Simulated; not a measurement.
# Cu3SbSe4, PBE: a self-consistent calculation at fixed positions

Program: an electronic-structure code (development build), plane waves with its own PAW datasets. The cell is strained, with displaced atoms. It was generated, and needn't be a real material.

## Input

Lengths are in Å, energies in eV and positions fractional. Keys for the starting density, mixing and convergence are left out.

```yaml
crystal:
  lattice:
    - [0.080305, 5.5224, -0.07065]
    - [5.699328, 0.080305, 0.029974]
    - [2.859954, 2.871742, -5.564045]
  atoms:
    - { symbol: Cu, position: [0.509897, 0.50183, 0.002257] }
    - { symbol: Sb, position: [0.987733, 0.987913, 0.006828] }
    - { symbol: Se, position: [0.608375, 0.60924, 0.260082] }
    - { symbol: Se, position: [0.397594, 0.882073, 0.734796] }
    - { symbol: Se, position: [0.11704, 0.127283, 0.26318] }
    - { symbol: Se, position: [0.862682, 0.39299, 0.738315] }
    - { symbol: Cu, position: [0.748447, 0.248048, 0.501797] }
    - { symbol: Cu, position: [0.247552, 0.747467, 0.500625] }
kpoints:
  mp_grid: { grid: [4, 4, 3], shift: [0.0, 0.0, 0.0] }
magnetization:
  spin_polarized: false
scf:
  occupations: { method: fermi_dirac }
  lower_state_search: "off"
hamiltonian:
  pseudopotentials: { kind: paw }
  xc: pbe
basis:
  ecutwfc: 420
```

## Result

- Free energy: -48237.3358 eV per cell, -6029.6670 eV per atom (its zero depends on the PAW datasets)
- Energy extrapolated to zero smearing: -48237.3092 eV per cell
- Valence electrons: 136
- k-points at the start of the run: 26
- Spin: not polarised

Electrons near each atom are the smooth valence density's integral over a sphere (radii in Å: Cu 1.40, Sb 1.40, Se 1.40). The spheres may overlap, only waves up to 11 Å⁻¹ are summed, and the values aren't ionic charges.

| Atom | Electrons |
|---|---|
| Cu 1 | 18.66 |
| Sb 2 | 13.20 |
| Se 3 | 15.23 |
| Se 4 | 15.18 |
| Se 5 | 15.16 |
| Se 6 | 15.16 |
| Cu 7 | 18.76 |
| Cu 8 | 18.63 |

Long-wave Fourier components of the smooth valence density, as its integral over the cell times exp(-iG·r), in electrons:

| h k l | d, Å | Re | Im |
|---|---|---|---|
| 0 0 1 | 5.542 | -9.46 | -0.53 |
| 0 1 0 | 5.090 | -6.93 | 0.66 |
| 0 1 1 | 5.044 | -7.12 | 1.26 |
| 1 0 1 | 4.992 | -7.90 | 0.42 |
| 1 0 0 | 4.891 | -7.64 | 3.56 |
| 1 1 1 | 4.023 | -5.64 | -2.71 |
| 1 -1 0 | 3.908 | -5.39 | -1.04 |
| 1 1 2 | 3.272 | 53.9 | 45.1 |
| 1 1 0 | 3.239 | 54.5 | -44.0 |
| 1 -1 1 | 3.234 | 56.5 | -46.8 |
| 1 -1 -1 | 3.156 | 52.2 | 44.4 |
| 0 1 -1 | 3.116 | -4.73 | 0.69 |
| 1 0 2 | 3.107 | -3.13 | 0.76 |
| 0 1 2 | 3.084 | -3.84 | 0.75 |

This state isn't known to be the ground state.
